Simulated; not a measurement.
# As8Sr6, revPBE: a self-consistent calculation at fixed positions

Program: an electronic-structure code (development build), plane waves with its own PAW datasets. The cell is a slab in vacuum. It was generated, and needn't be a real material.

## Input

Lengths are in Å, energies in eV and positions fractional. Keys for the starting density, mixing and convergence are left out.

```yaml
crystal:
  lattice:
    - [8.155162, 0.0, 0.0]
    - [2.235287, 5.564298, 0.0]
    - [0.0, 0.0, 24.60120714]
  atoms:
    - { symbol: As, position: [0.816452, 0.053444, 0.47011011] }
    - { symbol: As, position: [0.169369, 0.856757, 0.47762784] }
    - { symbol: As, position: [0.6523, 0.358724, 0.64848366] }
    - { symbol: As, position: [0.28935, 0.53685, 0.6544885] }
    - { symbol: As, position: [0.343146, 0.492911, 0.41259506] }
    - { symbol: As, position: [0.635788, 0.8542, 0.51816133] }
    - { symbol: As, position: [0.113014, 0.364862, 0.59485816] }
    - { symbol: As, position: [0.822741, 0.528901, 0.3455115] }
    - { symbol: Sr, position: [0.990023, 0.453086, 0.46616262] }
    - { symbol: Sr, position: [0.463784, 0.949027, 0.65033561] }
    - { symbol: Sr, position: [0.474498, 0.427082, 0.52255057] }
    - { symbol: Sr, position: [0.515668, 0.912615, 0.40389097] }
    - { symbol: Sr, position: [0.99965, 0.939946, 0.34954457] }
    - { symbol: Sr, position: [0.973779, 0.925311, 0.59037609] }
kpoints:
  mp_grid: { grid: [3, 3, 1], shift: [0.5, 0.5, 0.0] }
magnetization:
  spin_polarized: false
scf:
  occupations: { method: fermi_dirac }
  lower_state_search: "off"
hamiltonian:
  pseudopotentials: { kind: paw }
  xc: revpbe
efield:
  axis: 3
  dipole_correction: true
basis:
  ecutwfc: 420
```

## Result

- Free energy: -60185.9617 eV per cell, -4298.9973 eV per atom (its zero depends on the PAW datasets)
- Energy extrapolated to zero smearing: -60185.8233 eV per cell
- Valence electrons: 180
- k-points at the start of the run: 5
- Spin: not polarised

Electrons near each atom are the smooth valence density's integral over a sphere (radii in Å: As 1.40, Sr 1.40). The spheres may overlap, only waves up to 11 Å⁻¹ are summed, and the values aren't ionic charges.

| Atom | Electrons |
|---|---|
| As 1 | 14.04 |
| As 2 | 13.99 |
| As 3 | 13.83 |
| As 4 | 13.90 |
| As 5 | 13.98 |
| As 6 | 14.05 |
| As 7 | 13.96 |
| As 8 | 13.87 |
| Sr 9 | 8.04 |
| Sr 10 | 7.97 |
| Sr 11 | 8.08 |
| Sr 12 | 8.05 |
| Sr 13 | 7.96 |
| Sr 14 | 8.04 |

Long-wave Fourier components of the smooth valence density, as the integral over the cell of the density times exp(-iG·r), in electrons:

| h k l | d, Å | Re | Im |
|---|---|---|---|
| 0 0 1 | 24.601 | -142 | 8.39 |
| 0 0 2 | 12.301 | 58.2 | -6.90 |
| 0 0 3 | 8.200 | 11.6 | -5.55 |
| 1 0 0 | 7.567 | 1.09 | 0.61 |
| 1 0 1 | 7.233 | 10.3 | -14.2 |
| 1 0 -1 | 7.233 | -14.8 | 14.8 |
| 1 0 2 | 6.445 | -7.61 | 11.0 |
| 1 0 -2 | 6.445 | 16.6 | -12.6 |
| 0 0 4 | 6.150 | -27.4 | 20.5 |
| 1 1 0 | 5.585 | 12.7 | 18.1 |
| 0 1 0 | 5.564 | -15.0 | 7.91 |
| 1 0 3 | 5.561 | -6.40 | 3.69 |
| 1 0 -3 | 5.561 | -3.47 | -9.31 |
| 1 1 1 | 5.447 | -18.6 | -11.6 |

This state isn't known to be the ground state.
